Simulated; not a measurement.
# MnO3Sr, PBE +U: a self-consistent calculation at fixed positions

Program: an electronic-structure code (development build), plane waves with its own PAW datasets. The cell is a known structure type with other elements put in, at an estimated volume. It was generated, and needn't be a real material.

## Input

Lengths are in Å, energies in eV and positions fractional. Keys for the starting density, mixing and convergence are left out.

```yaml
crystal:
  lattice:
    - [3.87744841, 0.0, 0.0]
    - [0.0, 3.87744841, 0.0]
    - [0.0, 0.0, 3.87744841]
  atoms:
    - { symbol: Mn, position: [0.0, 0.0, 0.0], spin: 3.0 }
    - { symbol: O, position: [0.5, 0.0, 0.0] }
    - { symbol: O, position: [0.0, 0.5, 0.0] }
    - { symbol: O, position: [0.0, 0.0, 0.5] }
    - { symbol: Sr, position: [0.5, 0.5, 0.5] }
kpoints:
  mp_grid: { grid: [5, 5, 5], shift: [0.0, 0.0, 0.0] }
magnetization:
  spin_polarized: true
scf:
  occupations: { method: fermi_dirac }
hamiltonian:
  pseudopotentials: { kind: paw }
  xc: pbe
  hubbard:
    projectors: all-electron-ortho-atomic
    sites: [{ species: Mn, l: d, u_eff: 4.65 }]
basis:
  ecutwfc: 420
```

## Result

- Free energy: -9146.0491 eV per cell, -1829.2098 eV per atom (its zero depends on the PAW datasets)
- Energy extrapolated to zero smearing: -9146.0031 eV per cell
- Valence electrons: 43
- k-points at the start of the run: 10
- Spin: collinear
- Total spin moment of the cell: about 3.4 μB

Electrons near each atom are the smooth valence density's integral over a sphere (radii in Å: Mn 1.40, O 0.95, Sr 1.40). The spheres may overlap, only waves up to 11 Å⁻¹ are summed, and the values aren't ionic charges. The spin moments are the program's own, from other spheres that don't overlap.

| Atom | Electrons | Spin moment, μB |
|---|---|---|
| Mn 1 | 15.39 | 3.07 |
| O 2 | 5.68 | -0.06 |
| O 3 | 5.68 | -0.06 |
| O 4 | 5.68 | -0.06 |
| Sr 5 | 8.07 | 0.01 |

Eigenvalues of the Hubbard occupation matrices (spin up; spin down):

- Mn 1 3d: 0.63 0.63 1.00 1.00 1.00; 0.10 0.10 0.10 0.24 0.24

Long-wave Fourier components of the smooth valence density, as its integral over the cell times exp(-iG·r), in electrons:

| h k l | d, Å | Re | Im |
|---|---|---|---|
| 0 0 1 | 3.877 | 10.6 | 0.00 |
| 0 1 0 | 3.877 | 10.6 | 0.00 |
| 1 0 0 | 3.877 | 10.6 | 0.00 |
| 0 1 1 | 2.742 | 9.50 | 0.00 |
| 0 1 -1 | 2.742 | 9.50 | 0.00 |
| 1 0 1 | 2.742 | 9.50 | 0.00 |
| 1 0 -1 | 2.742 | 9.50 | 0.00 |
| 1 1 0 | 2.742 | 9.50 | 0.00 |
| 1 -1 0 | 2.742 | 9.50 | 0.00 |
| 1 1 1 | 2.239 | -5.15 | 0.00 |
| 1 1 -1 | 2.239 | -5.15 | 0.00 |
| 1 -1 1 | 2.239 | -5.15 | 0.00 |
| 1 -1 -1 | 2.239 | -5.15 | 0.00 |
| 0 0 2 | 1.939 | 18.0 | 0.00 |

This state isn't known to be the ground state.
